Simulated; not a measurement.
# W4Yb2, r2SCAN: a self-consistent calculation at fixed positions

Program: an electronic-structure code (development build), plane waves with its own PAW datasets. The cell is a known structure type with other elements put in, at an estimated volume. It was generated, and needn't be a real material.

## Input

Lengths are in Å, energies in eV and positions fractional. Keys for the starting density, mixing and convergence are left out.

```yaml
crystal:
  lattice:
    - [0.0, 3.94110481, 3.94110481]
    - [3.94110481, 0.0, 3.94110481]
    - [3.94110481, 3.94110481, 0.0]
  atoms:
    - { symbol: W, position: [0.625, 0.625, 0.625] }
    - { symbol: W, position: [0.125, 0.625, 0.625] }
    - { symbol: W, position: [0.625, 0.625, 0.125] }
    - { symbol: W, position: [0.625, 0.125, 0.625] }
    - { symbol: Yb, position: [0.0, 0.0, 0.0] }
    - { symbol: Yb, position: [0.25, 0.25, 0.25] }
kpoints:
  mp_grid: { grid: [4, 4, 4], shift: [0.0, 0.0, 0.0] }
magnetization:
  spin_polarized: false
scf:
  occupations: { method: fermi_dirac }
  lower_state_search: standard
hamiltonian:
  pseudopotentials: { kind: paw }
  xc: r2scan
basis:
  ecutwfc: 500
```

## Result

- Free energy: -69198.6173 eV per cell, -11533.1029 eV per atom (its zero depends on the PAW datasets)
- Energy extrapolated to zero smearing: -69198.3889 eV per cell
- Valence electrons: 104
- k-points at the start of the run: 8
- Spin: not polarised

Electrons near each atom are the smooth valence density's integral over a sphere (radii in Å: W 1.40, Yb 1.40). The spheres may overlap, only waves up to 11 Å⁻¹ are summed, and the values aren't ionic charges.

| Atom | Electrons |
|---|---|
| W 1 | 12.47 |
| W 2 | 12.47 |
| W 3 | 12.47 |
| W 4 | 12.47 |
| Yb 5 | 22.08 |
| Yb 6 | 22.08 |

Long-wave Fourier components of the smooth valence density, as its integral over the cell times exp(-iG·r), in electrons:

| h k l | d, Å | Re | Im |
|---|---|---|---|
| 0 0 1 | 4.551 | 5.14 | -5.14 |
| 0 1 0 | 4.551 | 5.14 | -5.14 |
| 1 0 0 | 4.551 | 5.14 | -5.14 |
| 1 1 1 | 4.551 | 5.14 | 5.14 |
| 0 1 -1 | 2.787 | 31.4 | 0.00 |
| 1 0 -1 | 2.787 | 31.4 | 0.00 |
| 1 1 2 | 2.787 | 31.4 | 0.00 |
| 1 2 1 | 2.787 | 31.4 | 0.00 |
| 1 -1 0 | 2.787 | 31.4 | 0.00 |
| 2 1 1 | 2.787 | 31.4 | 0.00 |
| 0 1 2 | 2.377 | 21.4 | 21.4 |
| 0 2 1 | 2.377 | 21.4 | 21.4 |
| 1 0 2 | 2.377 | 21.4 | 21.4 |
| 1 1 -1 | 2.377 | 21.4 | -21.4 |

This state isn't known to be the ground state.
